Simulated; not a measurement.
# Y2CuO2Cl2, r2SCAN +U: a self-consistent calculation at fixed positions

Program: an electronic-structure code (development build), plane waves with its own PAW datasets. The cell is a known structure type with other elements put in, then strained and with its atoms displaced. It was generated, and needn't be a real material.

## Input

Lengths are in Å, energies in eV and positions fractional. Keys for the starting density, mixing and convergence are left out.

```yaml
crystal:
  lattice:
    - [-0.041082, 4.001616, -0.062403]
    - [3.935649, -0.041082, 0.056484]
    - [1.836319, 2.102859, -7.541097]
  atoms:
    - { symbol: "Y", position: [0.391384, 0.387106, 0.210618] }
    - { symbol: "Y", position: [0.614906, 0.612053, 0.788446] }
    - { symbol: Cu, position: [0.005193, 0.005809, 0.997678], spin: 1.0 }
    - { symbol: O, position: [0.508806, 0.993637, 0.998349] }
    - { symbol: O, position: [0.984644, 0.5041, 0.992746] }
    - { symbol: Cl, position: [0.174751, 0.172498, 0.635294] }
    - { symbol: Cl, position: [0.80698, 0.82091, 0.368266] }
kpoints:
  mp_grid: { grid: [5, 5, 3], shift: [0.5, 0.5, 0.0] }
magnetization:
  spin_polarized: true
scf:
  occupations: { method: gaussian, width: 0.1332 }
hamiltonian:
  pseudopotentials: { kind: paw }
  xc: r2scan
  hubbard:
    projectors: all-electron-ortho-atomic
    sites: [{ species: Cu, l: d, u: 5.06, j: 0.81 }]
basis:
  ecutwfc: 500
```

## Result

- Free energy: -17663.5735 eV per cell, -2523.3676 eV per atom (its zero depends on the PAW datasets)
- Energy extrapolated to zero smearing: -17663.5677 eV per cell
- Valence electrons: 67
- k-points at the start of the run: 38
- Spin: collinear
- Total spin moment of the cell: about -0.7 μB

Electrons near each atom are the smooth valence density's integral over a sphere (radii in Å: Y 1.40, Cu 1.40, O 0.95, Cl 1.28). The spheres may overlap, only waves up to 11 Å⁻¹ are summed, and the values aren't ionic charges. The spin moments are the program's own, from other spheres that don't overlap.

| Atom | Electrons | Spin moment, μB |
|---|---|---|
| Y 1 | 8.76 | -0.16 |
| Y 2 | 8.78 | -0.13 |
| Cu 3 | 19.23 | 0.00 |
| O 4 | 5.71 | 0.01 |
| O 5 | 5.71 | 0.01 |
| Cl 6 | 6.27 | -0.01 |
| Cl 7 | 6.26 | -0.01 |

Eigenvalues of the Hubbard occupation matrices (spin up; spin down):

- Cu 3 3d: 0.96 0.97 0.98 0.99 0.99; 0.96 0.97 0.98 0.99 0.99

Long-wave Fourier components of the smooth valence density, as its integral over the cell times exp(-iG·r), in electrons:

| h k l | d, Å | Re | Im |
|---|---|---|---|
| 0 0 1 | 7.533 | 26.0 | 0.70 |
| 1 0 1 | 3.896 | 9.01 | 1.04 |
| 1 0 0 | 3.836 | 9.63 | 0.67 |
| 0 1 0 | 3.833 | 10.1 | -0.19 |
| 0 1 1 | 3.780 | 8.62 | -0.22 |
| 0 0 2 | 3.767 | 13.8 | 0.99 |
| 1 0 2 | 3.178 | 11.7 | 0.65 |
| 0 1 -1 | 3.141 | 12.5 | -0.52 |
| 1 0 -1 | 3.082 | 12.6 | -0.77 |
| 0 1 2 | 3.055 | 11.8 | -0.10 |
| 1 -1 0 | 2.833 | 21.9 | -0.06 |
| 1 1 1 | 2.777 | 21.4 | -0.99 |
| 1 -1 1 | 2.690 | 4.08 | -0.23 |
| 1 -1 -1 | 2.615 | 3.82 | -0.28 |

This state isn't known to be the ground state.
